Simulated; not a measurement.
# KF3Co, r2SCAN: a self-consistent calculation at fixed positions

Program: an electronic-structure code (development build), plane waves with its own PAW datasets. The cell is strained, with displaced atoms. It was generated, and needn't be a real material.

## Input

Lengths are in Å, energies in eV and positions fractional. Keys for the starting density, mixing and convergence are left out.

```yaml
crystal:
  lattice:
    - [4.11919, -0.005396, -0.003545]
    - [-0.005396, 4.022858, -0.006883]
    - [-0.003545, -0.006883, 4.040677]
  atoms:
    - { symbol: K, position: [0.997734, 0.001913, 0.989319] }
    - { symbol: F, position: [0.018699, 0.515237, 0.496016] }
    - { symbol: F, position: [0.492896, 0.020078, 0.5169] }
    - { symbol: F, position: [0.468508, 0.50057, 0.008109] }
    - { symbol: Co, position: [0.484243, 0.490916, 0.494025] }
kpoints:
  mp_grid: { grid: [5, 5, 5], shift: [0.5, 0.5, 0.0] }
magnetization:
  spin_polarized: false
scf:
  occupations: { method: fermi_dirac }
  lower_state_search: "off"
hamiltonian:
  pseudopotentials: { kind: paw }
  xc: r2scan
basis:
  ecutwfc: 500
```

## Result

- Free energy: -9105.9387 eV per cell, -1821.1877 eV per atom (its zero depends on the PAW datasets)
- Energy extrapolated to zero smearing: -9105.8929 eV per cell
- Valence electrons: 47
- k-points at the start of the run: 63
- Spin: not polarised

Electrons near each atom are the smooth valence density's integral over a sphere (radii in Å: K 1.40, F 0.96, Co 1.39). The spheres may overlap, only waves up to 11 Å⁻¹ are summed, and the values aren't ionic charges.

| Atom | Electrons |
|---|---|
| K 1 | 7.83 |
| F 2 | 6.73 |
| F 3 | 6.75 |
| F 4 | 6.74 |
| Co 5 | 16.74 |

Long-wave Fourier components of the smooth valence density, as its integral over the cell times exp(-iG·r), in electrons:

| h k l | d, Å | Re | Im |
|---|---|---|---|
| 1 0 0 | 4.119 | -13.8 | -3.55 |
| 0 0 1 | 4.041 | -13.9 | 0.08 |
| 0 1 0 | 4.023 | -13.9 | -1.04 |
| 1 0 -1 | 2.887 | 11.8 | 0.74 |
| 1 0 1 | 2.882 | 11.6 | 1.45 |
| 1 -1 0 | 2.882 | 11.6 | 0.92 |
| 1 1 0 | 2.874 | 11.6 | 4.55 |
| 0 1 -1 | 2.856 | 11.6 | -0.94 |
| 0 1 1 | 2.846 | 11.7 | 2.58 |
| 1 -1 1 | 2.348 | 6.89 | 0.51 |
| 1 1 -1 | 2.346 | 6.73 | -1.40 |
| 1 -1 -1 | 2.345 | 6.59 | 2.03 |
| 1 1 1 | 2.338 | 6.89 | -2.93 |
| 2 0 0 | 2.060 | 24.7 | 3.01 |

This state isn't known to be the ground state.
